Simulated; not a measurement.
# LiNi2Si2, r2SCAN: a self-consistent calculation at fixed positions

Program: an electronic-structure code (development build), plane waves with its own PAW datasets. The cell is a known structure type with other elements put in, then strained and with its atoms displaced. It was generated, and needn't be a real material.

## Input

Lengths are in Å, energies in eV and positions fractional. Keys for the starting density, mixing and convergence are left out.

```yaml
crystal:
  lattice:
    - [0.006114, 3.698939, -0.040481]
    - [3.806167, 0.006114, -0.032833]
    - [1.945778, 1.901397, -4.470927]
  atoms:
    - { symbol: Li, position: [0.98998, 0.963187, 0.010976] }
    - { symbol: Ni, position: [0.712392, 0.262568, 0.491009] }
    - { symbol: Ni, position: [0.229061, 0.763632, 0.514016] }
    - { symbol: Si, position: [0.342218, 0.376489, 0.262657] }
    - { symbol: Si, position: [0.630316, 0.64528, 0.74154] }
kpoints:
  mp_grid: { grid: [5, 5, 4], shift: [0.0, 0.0, 0.5] }
magnetization:
  spin_polarized: false
scf:
  occupations: { method: cold, width: 0.0128 }
  lower_state_search: "off"
hamiltonian:
  pseudopotentials: { kind: paw }
  xc: r2scan
basis:
  ecutwfc: 500
```

## Result

- Free energy: -13175.0900 eV per cell, -2635.0180 eV per atom (its zero depends on the PAW datasets)
- Energy extrapolated to zero smearing: -13175.0900 eV per cell
- Valence electrons: 47
- k-points at the start of the run: 50
- Spin: not polarised

Electrons near each atom are the smooth valence density's integral over a sphere (radii in Å: Li 1.40, Ni 1.38, Si 1.40). The spheres may overlap, only waves up to 11 Å⁻¹ are summed, and the values aren't ionic charges.

| Atom | Electrons |
|---|---|
| Li 1 | 2.74 |
| Ni 2 | 18.46 |
| Ni 3 | 18.47 |
| Si 4 | 4.27 |
| Si 5 | 4.27 |

Long-wave Fourier components of the smooth valence density, as its integral over the cell times exp(-iG·r), in electrons:

| h k l | d, Å | Re | Im |
|---|---|---|---|
| 0 0 1 | 4.433 | -29.4 | 0.34 |
| 0 1 1 | 3.519 | -2.47 | 0.74 |
| 0 1 0 | 3.475 | -0.01 | 0.61 |
| 1 0 1 | 3.440 | 3.32 | 0.43 |
| 1 0 0 | 3.387 | -1.29 | -0.31 |
| 1 1 1 | 2.656 | -22.2 | -1.80 |
| 1 -1 0 | 2.648 | -21.5 | -6.83 |
| 0 1 2 | 2.354 | 5.71 | -0.30 |
| 1 0 2 | 2.334 | -2.45 | -0.81 |
| 0 1 -1 | 2.315 | 3.70 | 0.34 |
| 1 1 2 | 2.307 | 24.4 | 1.87 |
| 1 0 -1 | 2.284 | 1.60 | 0.14 |
| 1 -1 1 | 2.277 | 23.8 | 5.34 |
| 1 -1 -1 | 2.270 | 23.7 | 6.28 |

This state isn't known to be the ground state.
